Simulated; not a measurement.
# O3La, PBE: a self-consistent calculation at fixed positions

Program: an electronic-structure code (development build), plane waves with its own PAW datasets. The cell is a crystal's, with a point defect. It was generated, and needn't be a real material.

## Input

Lengths are in Å, energies in eV and positions fractional. Keys for the starting density, mixing and convergence are left out.

```yaml
crystal:
  lattice:
    - [3.948928, -0.140663, -0.153484]
    - [-0.140663, 4.080789, 0.039139]
    - [-0.153484, 0.039139, 3.864698]
  atoms:
    - { symbol: O, position: [0.508974, 0.473001, 0.013696] }
    - { symbol: O, position: [0.02171, 0.513044, 0.509147] }
    - { symbol: O, position: [0.512761, 0.027074, 0.521843] }
    - { symbol: La, position: [0.003257, 0.967591, 0.98088] }
kpoints:
  mp_grid: { grid: [5, 5, 5], shift: [0.5, 0.0, 0.0] }
magnetization:
  spin_polarized: false
scf:
  occupations: { method: fermi_dirac }
  lower_state_search: "off"
hamiltonian:
  pseudopotentials: { kind: paw }
  xc: pbe
basis:
  ecutwfc: 420
```

## Result

- Free energy: -7949.5219 eV per cell, -1987.3805 eV per atom (its zero depends on the PAW datasets)
- Energy extrapolated to zero smearing: -7949.4339 eV per cell
- Valence electrons: 29
- k-points at the start of the run: 63
- Spin: not polarised

Electrons near each atom are the smooth valence density's integral over a sphere (radii in Å: O 0.95, La 1.40). The spheres may overlap, only waves up to 11 Å⁻¹ are summed, and the values aren't ionic charges.

| Atom | Electrons |
|---|---|
| O 1 | 5.29 |
| O 2 | 5.32 |
| O 3 | 5.35 |
| La 4 | 8.01 |

Long-wave Fourier components of the smooth valence density, as its integral over the cell times exp(-iG·r), in electrons:

| h k l | d, Å | Re | Im |
|---|---|---|---|
| 0 1 0 | 4.073 | 0.75 | -0.09 |
| 1 0 0 | 3.933 | 0.66 | -0.12 |
| 0 0 1 | 3.856 | 0.57 | 1.24 |
| 1 -1 0 | 2.932 | -0.66 | -1.98 |
| 1 0 -1 | 2.866 | -0.53 | -0.07 |
| 0 1 1 | 2.822 | -0.64 | 1.49 |
| 0 1 -1 | 2.778 | -0.57 | -0.75 |
| 1 1 0 | 2.736 | -0.67 | 3.00 |
| 1 0 1 | 2.652 | -0.87 | 0.80 |
| 1 -1 -1 | 2.415 | 13.3 | -0.55 |
| 1 1 -1 | 2.279 | 12.4 | -0.12 |
| 1 -1 1 | 2.260 | 12.2 | -1.84 |
| 1 1 1 | 2.187 | 11.4 | -1.46 |
| 0 2 0 | 2.036 | 9.95 | 0.07 |

This state isn't known to be the ground state.
